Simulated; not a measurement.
# Cs3InF6, PBE: a self-consistent calculation at fixed positions

Program: an electronic-structure code (development build), plane waves with its own PAW datasets. The cell is a known structure type with other elements put in, then strained and with its atoms displaced. It was generated, and needn't be a real material.

## Input

Lengths are in Å, energies in eV and positions fractional. Keys for the starting density, mixing and convergence are left out.

```yaml
crystal:
  lattice:
    - [-4.1e-05, 4.771681, 4.769979]
    - [4.769831, 0.000438, 4.7695]
    - [4.769539, 4.770909, 0.00073]
  atoms:
    - { symbol: Cs, position: [0.765658, 0.752211, 0.755872] }
    - { symbol: Cs, position: [0.218892, 0.276576, 0.232269] }
    - { symbol: Cs, position: [0.009181, 0.023361, 0.005482] }
    - { symbol: In, position: [0.506389, 0.506855, 0.46588] }
    - { symbol: F, position: [0.282065, 0.690556, 0.732352] }
    - { symbol: F, position: [0.696798, 0.276745, 0.700706] }
    - { symbol: F, position: [0.685972, 0.315867, 0.318319] }
    - { symbol: F, position: [0.271496, 0.711565, 0.306782] }
    - { symbol: F, position: [0.684546, 0.706057, 0.285124] }
    - { symbol: F, position: [0.314228, 0.299642, 0.719879] }
kpoints:
  mp_grid: { grid: [3, 3, 3], shift: [0.0, 0.0, 0.0] }
magnetization:
  spin_polarized: false
scf:
  occupations: { method: fermi_dirac }
  lower_state_search: "off"
hamiltonian:
  pseudopotentials: { kind: paw }
  xc: pbe
basis:
  ecutwfc: 420
```

## Result

- Free energy: -27465.4637 eV per cell, -2746.5464 eV per atom (its zero depends on the PAW datasets)
- Energy extrapolated to zero smearing: -27465.4637 eV per cell
- Valence electrons: 82
- k-points at the start of the run: 14
- Spin: not polarised

Electrons near each atom are the smooth valence density's integral over a sphere (radii in Å: Cs 1.40, In 1.40, F 0.96). The spheres may overlap, only waves up to 11 Å⁻¹ are summed, and the values aren't ionic charges.

| Atom | Electrons |
|---|---|
| Cs 1 | 6.68 |
| Cs 2 | 6.68 |
| Cs 3 | 6.73 |
| In 4 | 13.72 |
| F 5 | 6.69 |
| F 6 | 6.73 |
| F 7 | 7.00 |
| F 8 | 6.78 |
| F 9 | 6.82 |
| F 10 | 6.77 |

Long-wave Fourier components of the smooth valence density, as its integral over the cell times exp(-iG·r), in electrons:

| h k l | d, Å | Re | Im |
|---|---|---|---|
| 1 0 0 | 5.508 | -14.8 | -0.63 |
| 1 1 1 | 5.508 | -21.9 | -2.70 |
| 0 1 0 | 5.508 | -17.0 | -0.31 |
| 0 0 1 | 5.507 | -13.7 | -1.53 |
| 1 0 1 | 4.771 | 19.4 | -1.51 |
| 0 1 1 | 4.770 | 20.0 | 2.78 |
| 1 1 0 | 4.769 | 20.3 | 1.48 |
| 2 1 1 | 3.373 | 13.8 | -1.64 |
| 1 -1 0 | 3.373 | 11.1 | -0.10 |
| 1 1 2 | 3.373 | 11.5 | 2.90 |
| 1 2 1 | 3.373 | 13.7 | 1.58 |
| 0 1 -1 | 3.373 | 10.0 | -2.38 |
| 1 0 -1 | 3.373 | 11.5 | -3.31 |
| 2 0 1 | 2.877 | -8.50 | -0.39 |

This state isn't known to be the ground state.
